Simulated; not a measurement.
# W4Sb8, r2SCAN: a self-consistent calculation at fixed positions

Program: an electronic-structure code (development build), plane waves with its own PAW datasets. The cell is a known structure type with other elements put in, at an estimated volume. It was generated, and needn't be a real material.

## Input

Lengths are in Å, energies in eV and positions fractional. Keys for the starting density, mixing and convergence are left out.

```yaml
crystal:
  lattice:
    - [6.083998, 0.0, 0.0]
    - [0.0, 3.38581, 0.0]
    - [0.0, 0.0, 13.626528]
  atoms:
    - { symbol: W, position: [0.5414, 0.0, 0.9851] }
    - { symbol: W, position: [0.4586, 0.5, 0.4851] }
    - { symbol: W, position: [0.9005, 0.5, 0.0] }
    - { symbol: W, position: [0.0995, 0.0, 0.5] }
    - { symbol: Sb, position: [0.2941, 0.5, 0.0965] }
    - { symbol: Sb, position: [0.7059, 0.0, 0.5965] }
    - { symbol: Sb, position: [0.3559, 0.0, 0.3449] }
    - { symbol: Sb, position: [0.6441, 0.5, 0.8449] }
    - { symbol: Sb, position: [0.8517, 0.5, 0.3893] }
    - { symbol: Sb, position: [0.1483, 0.0, 0.8893] }
    - { symbol: Sb, position: [0.8002, 0.0, 0.14] }
    - { symbol: Sb, position: [0.1998, 0.5, 0.64] }
kpoints:
  mp_grid: { grid: [3, 5, 2], shift: [0.0, 0.5, 0.0] }
magnetization:
  spin_polarized: false
scf:
  occupations: { method: fermi_dirac }
  lower_state_search: "off"
hamiltonian:
  pseudopotentials: { kind: paw }
  xc: r2scan
basis:
  ecutwfc: 500
```

## Result

- Free energy: -93575.5904 eV per cell, -7797.9659 eV per atom (its zero depends on the PAW datasets)
- Energy extrapolated to zero smearing: -93575.4289 eV per cell
- Valence electrons: 176
- k-points at the start of the run: 12
- Spin: not polarised

Electrons near each atom are the smooth valence density's integral over a sphere (radii in Å: W 1.40, Sb 1.40). The spheres may overlap, only waves up to 11 Å⁻¹ are summed, and the values aren't ionic charges.

| Atom | Electrons |
|---|---|
| W 1 | 12.78 |
| W 2 | 12.78 |
| W 3 | 12.79 |
| W 4 | 12.79 |
| Sb 5 | 13.21 |
| Sb 6 | 13.21 |
| Sb 7 | 13.33 |
| Sb 8 | 13.33 |
| Sb 9 | 13.22 |
| Sb 10 | 13.22 |
| Sb 11 | 13.33 |
| Sb 12 | 13.33 |

Long-wave Fourier components of the smooth valence density, as its integral over the cell times exp(-iG·r), in electrons:

| h k l | d, Å | Re | Im |
|---|---|---|---|
| 0 0 2 | 6.813 | 47.7 | 4.40 |
| 1 0 0 | 6.084 | -3.29 | 0.00 |
| 1 0 1 | 5.555 | 0.65 | 10.3 |
| 1 0 -1 | 5.555 | -0.65 | 10.3 |
| 1 0 2 | 4.538 | 1.28 | -4.61 |
| 1 0 -2 | 4.538 | 1.28 | 4.61 |
| 1 0 3 | 3.640 | -0.18 | -4.91 |
| 1 0 -3 | 3.640 | 0.18 | -4.91 |
| 0 0 4 | 3.407 | -32.8 | -5.99 |
| 0 1 1 | 3.286 | 0.35 | -5.96 |
| 0 1 -1 | 3.286 | 0.35 | 5.96 |
| 2 0 0 | 3.042 | -21.5 | 0.00 |
| 1 0 4 | 2.972 | -4.67 | 11.2 |
| 1 0 -4 | 2.972 | -4.67 | -11.2 |

This state isn't known to be the ground state.
